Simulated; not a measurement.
# Ir2SnP6Ag3, r2SCAN: a self-consistent calculation at fixed positions

Program: an electronic-structure code (development build), plane waves with its own PAW datasets. The cell is a known structure type with other elements put in, at an estimated volume. It was generated, and needn't be a real material.

## Input

Lengths are in Å, energies in eV and positions fractional. Keys for the starting density, mixing and convergence are left out.

```yaml
crystal:
  lattice:
    - [3.04657, 5.272934, 0.0]
    - [3.04657, -5.272934, 0.0]
    - [2.074067, 0.0, -7.202288]
  atoms:
    - { symbol: Ir, position: [0.3339, 0.6661, 0.0] }
    - { symbol: Ir, position: [0.6661, 0.3339, 0.0] }
    - { symbol: Sn, position: [0.0, 0.0, 0.0] }
    - { symbol: P, position: [0.405, 0.405, 0.81] }
    - { symbol: P, position: [0.595, 0.595, 0.19] }
    - { symbol: P, position: [0.727, 0.063, 0.834] }
    - { symbol: P, position: [0.937, 0.273, 0.166] }
    - { symbol: P, position: [0.273, 0.937, 0.166] }
    - { symbol: P, position: [0.063, 0.727, 0.834] }
    - { symbol: Ag, position: [0.832, 0.168, 0.5] }
    - { symbol: Ag, position: [0.168, 0.832, 0.5] }
    - { symbol: Ag, position: [0.5, 0.5, 0.5] }
kpoints:
  mp_grid: { grid: [4, 4, 3], shift: [0.0, 0.0, 0.0] }
magnetization:
  spin_polarized: false
scf:
  occupations: { method: fermi_dirac }
  lower_state_search: "off"
hamiltonian:
  pseudopotentials: { kind: paw }
  xc: r2scan
basis:
  ecutwfc: 500
```

## Result

- Free energy: -57300.2780 eV per cell, -4775.0232 eV per atom (its zero depends on the PAW datasets)
- Energy extrapolated to zero smearing: -57300.1536 eV per cell
- Valence electrons: 135
- k-points at the start of the run: 17
- Spin: not polarised

Electrons near each atom are the smooth valence density's integral over a sphere (radii in Å: Ir 1.40, Sn 1.40, P 1.39, Ag 1.40). The spheres may overlap, only waves up to 11 Å⁻¹ are summed, and the values aren't ionic charges.

| Atom | Electrons |
|---|---|
| Ir 1 | 16.42 |
| Ir 2 | 16.42 |
| Sn 3 | 12.99 |
| P 4 | 4.87 |
| P 5 | 4.87 |
| P 6 | 4.92 |
| P 7 | 4.92 |
| P 8 | 4.92 |
| P 9 | 4.92 |
| Ag 10 | 18.08 |
| Ag 11 | 18.08 |
| Ag 12 | 18.31 |

Long-wave Fourier components of the smooth valence density, as its integral over the cell times exp(-iG·r), in electrons:

| h k l | d, Å | Re | Im |
|---|---|---|---|
| 0 0 1 | 7.202 | 2.04 | 0.00 |
| 1 -1 0 | 5.273 | -3.26 | 0.00 |
| 0 1 0 | 5.119 | -3.39 | 0.00 |
| 1 0 0 | 5.119 | -3.39 | 0.00 |
| 0 1 1 | 4.750 | -1.93 | 0.00 |
| 1 0 1 | 4.750 | -1.93 | 0.00 |
| 1 -1 1 | 4.255 | -2.84 | 0.00 |
| 1 -1 -1 | 4.255 | -2.84 | 0.00 |
| 0 1 -1 | 3.765 | -1.76 | 0.00 |
| 1 0 -1 | 3.765 | -1.76 | 0.00 |
| 0 0 2 | 3.601 | 66.6 | 0.00 |
| 0 1 2 | 3.352 | -1.99 | 0.00 |
| 1 0 2 | 3.352 | -1.99 | 0.00 |
| 1 1 1 | 3.019 | -17.4 | 0.00 |

This state isn't known to be the ground state.
